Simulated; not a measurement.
# F6CuSn, PBEsol with spin-orbit coupling: a self-consistent calculation at fixed positions

Program: an electronic-structure code (development build), plane waves with its own PAW datasets. The cell is a known structure type with other elements put in, at an estimated volume. It was generated, and needn't be a real material.

## Input

Lengths are in Å, energies in eV and positions fractional. Keys for the starting density, mixing and convergence are left out.

```yaml
crystal:
  lattice:
    - [5.301346, 0.0, 0.0]
    - [-2.650673, 4.591106, 0.0]
    - [-2.650673, 1.530369, 4.715552]
  atoms:
    - { symbol: F, position: [0.421, 0.981, 0.249] }
    - { symbol: F, position: [0.019, 0.191, 0.249] }
    - { symbol: F, position: [0.809, 0.579, 0.249] }
    - { symbol: F, position: [0.579, 0.019, 0.751] }
    - { symbol: F, position: [0.981, 0.809, 0.751] }
    - { symbol: F, position: [0.191, 0.421, 0.751] }
    - { symbol: Cu, position: [0.5, 0.5, 0.5], spin: 1, spin_axis: [-0.4715, 0.27222, 0.8388] }
    - { symbol: Sn, position: [0.0, 0.0, 0.0] }
kpoints:
  mp_grid: { grid: [4, 4, 4], shift: [0.0, 0.0, 0.0] }
magnetization:
  noncollinear: true
  spin_orbit: true
scf:
  occupations: { method: gaussian, width: 0.2585 }
hamiltonian:
  pseudopotentials: { kind: paw_fr }
  xc: pbesol
basis:
  ecutwfc: 420
```

## Result

- Free energy: -17341.1156 eV per cell, -2167.6395 eV per atom (its zero depends on the PAW datasets)
- Energy extrapolated to zero smearing: -17341.0416 eV per cell
- Valence electrons: 75
- k-points at the start of the run: 36
- Spin: spinor wavefunctions
- Total spin moment of the cell: about (-0.5, 0.3, 0.8) μB

Electrons near each atom are the smooth valence density's integral over a sphere (radii in Å: F 0.96, Cu 1.40, Sn 1.40). The spheres may overlap, only waves up to 11 Å⁻¹ are summed, and the values aren't ionic charges. The spin moments are the program's own, under a smooth weight round each atom that overlaps its neighbours', so an atom can show some of a neighbour's spin and they needn't add up to the total.

| Atom | Electrons | Spin moment (x, y, z), μB |
|---|---|---|
| F 1 | 6.64 | -0.03, 0.02, 0.05 |
| F 2 | 6.64 | -0.03, 0.02, 0.05 |
| F 3 | 6.64 | -0.03, 0.02, 0.05 |
| F 4 | 6.64 | -0.03, 0.02, 0.05 |
| F 5 | 6.64 | -0.03, 0.02, 0.05 |
| F 6 | 6.64 | -0.03, 0.02, 0.05 |
| Cu 7 | 17.54 | -0.29, 0.17, 0.52 |
| Sn 8 | 12.66 | 0.00, 0.00, 0.01 |

Long-wave Fourier components of the smooth valence density, as its integral over the cell times exp(-iG·r), in electrons:

| h k l | d, Å | Re | Im |
|---|---|---|---|
| 0 0 1 | 4.716 | -5.73 | 0.00 |
| 0 1 0 | 4.367 | -0.06 | 0.00 |
| 1 0 0 | 4.367 | -0.06 | 0.00 |
| 1 -1 -1 | 4.367 | -0.06 | 0.00 |
| 0 1 1 | 3.851 | 21.0 | 0.00 |
| 1 0 -1 | 3.851 | 21.0 | 0.00 |
| 1 -1 0 | 3.851 | 21.0 | 0.00 |
| 0 1 -1 | 2.802 | 25.0 | 0.00 |
| 1 0 1 | 2.802 | 25.0 | 0.00 |
| 1 -1 -2 | 2.802 | 25.0 | 0.00 |
| 1 1 0 | 2.651 | 7.36 | 0.00 |
| 1 -2 -1 | 2.651 | 7.36 | 0.00 |
| 2 -1 -1 | 2.651 | 7.36 | 0.00 |
| 0 1 2 | 2.409 | -10.9 | 0.00 |

This state isn't known to be the ground state.
